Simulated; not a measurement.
# Nd2Ba2Fe4O10, PBE: a self-consistent calculation at fixed positions

Program: an electronic-structure code (development build), plane waves with its own PAW datasets. The cell is a crystal's, with a point defect. It was generated, and needn't be a real material. It carries a charge of +1 e.

## Input

Lengths are in Å, energies in eV and positions fractional. Keys for the starting density, mixing and convergence are left out.

```yaml
crystal:
  lattice:
    - [3.989642, 3.968163, -0.004342]
    - [-3.976859, 3.955341, 0.001308]
    - [-0.005442, -0.002932, 7.664811]
  atoms:
    - { symbol: Nd, position: [0.011969, 0.998334, 0.510145] }
    - { symbol: Ba, position: [0.471486, 0.482356, 0.509727] }
    - { symbol: Ba, position: [0.997964, 0.967962, 0.00172] }
    - { symbol: Nd, position: [0.511269, 0.505453, 0.992184] }
    - { symbol: Fe, position: [0.472486, 0.012774, 0.251038] }
    - { symbol: Fe, position: [0.99325, 0.502103, 0.253086] }
    - { symbol: Fe, position: [0.504965, 0.982751, 0.734279] }
    - { symbol: Fe, position: [0.002633, 0.492185, 0.733861] }
    - { symbol: O, position: [0.502878, 0.995106, 0.9937] }
    - { symbol: O, position: [0.991674, 0.474775, 0.995299] }
    - { symbol: O, position: [0.763705, 0.24157, 0.304494] }
    - { symbol: O, position: [0.254264, 0.745514, 0.318926] }
    - { symbol: O, position: [0.761713, 0.248834, 0.700667] }
    - { symbol: O, position: [0.263252, 0.741957, 0.687791] }
    - { symbol: O, position: [0.255552, 0.241547, 0.298784] }
    - { symbol: O, position: [0.740172, 0.751705, 0.303508] }
    - { symbol: O, position: [0.266221, 0.2596, 0.707491] }
    - { symbol: O, position: [0.746189, 0.750266, 0.705252] }
kpoints:
  mp_grid: { grid: [3, 3, 3], shift: [0.5, 0.5, 0.5] }
magnetization:
  spin_polarized: false
scf:
  occupations: { method: fermi_dirac }
  lower_state_search: "off"
hamiltonian:
  pseudopotentials: { kind: paw }
  xc: pbe
total_charge: 1
basis:
  ecutwfc: 420
```

## Result

- Free energy: -50172.2082 eV per cell, -2787.3449 eV per atom (its zero depends on the PAW datasets)
- Energy extrapolated to zero smearing: -50171.3093 eV per cell
- Valence electrons: 171
- k-points at the start of the run: 14
- Spin: not polarised

Electrons near each atom are the smooth valence density's integral over a sphere (radii in Å: Nd 1.40, Ba 1.40, Fe 1.40, O 0.95). The spheres may overlap, only waves up to 11 Å⁻¹ are summed, and the values aren't ionic charges.

| Atom | Electrons |
|---|---|
| Nd 1 | 11.43 |
| Ba 2 | 7.72 |
| Ba 3 | 7.36 |
| Nd 4 | 11.25 |
| Fe 5 | 16.09 |
| Fe 6 | 15.81 |
| Fe 7 | 16.07 |
| Fe 8 | 15.97 |
| O 9 | 5.58 |
| O 10 | 5.58 |
| O 11 | 5.56 |
| O 12 | 5.61 |
| O 13 | 5.61 |
| O 14 | 5.66 |
| O 15 | 5.66 |
| O 16 | 5.54 |
| O 17 | 5.64 |
| O 18 | 5.62 |

Long-wave Fourier components of the smooth valence density, as the integral over the cell of the density times exp(-iG·r), in electrons:

| h k l | d, Å | Re | Im |
|---|---|---|---|
| 0 0 1 | 7.665 | -7.14 | 2.34 |
| 1 0 0 | 5.627 | -0.69 | -2.40 |
| 0 1 0 | 5.609 | -0.27 | 0.29 |
| 1 0 -1 | 4.539 | -4.98 | 4.57 |
| 1 0 1 | 4.532 | -8.72 | 2.50 |
| 0 1 1 | 4.527 | -8.38 | -0.97 |
| 0 1 -1 | 4.525 | -5.07 | 1.48 |
| 1 -1 0 | 3.983 | -33.3 | -0.28 |
| 1 1 0 | 3.962 | -34.0 | -3.31 |
| 0 0 2 | 3.832 | -45.1 | -3.31 |
| 1 -1 -1 | 3.537 | 0.38 | -1.54 |
| 1 -1 1 | 3.532 | -12.4 | -0.26 |
| 1 1 -1 | 3.521 | -7.66 | -2.36 |
| 1 1 1 | 3.518 | -9.23 | -0.60 |

This state isn't known to be the ground state. Spin polarisation was switched off, and a magnetic state may lie much lower.
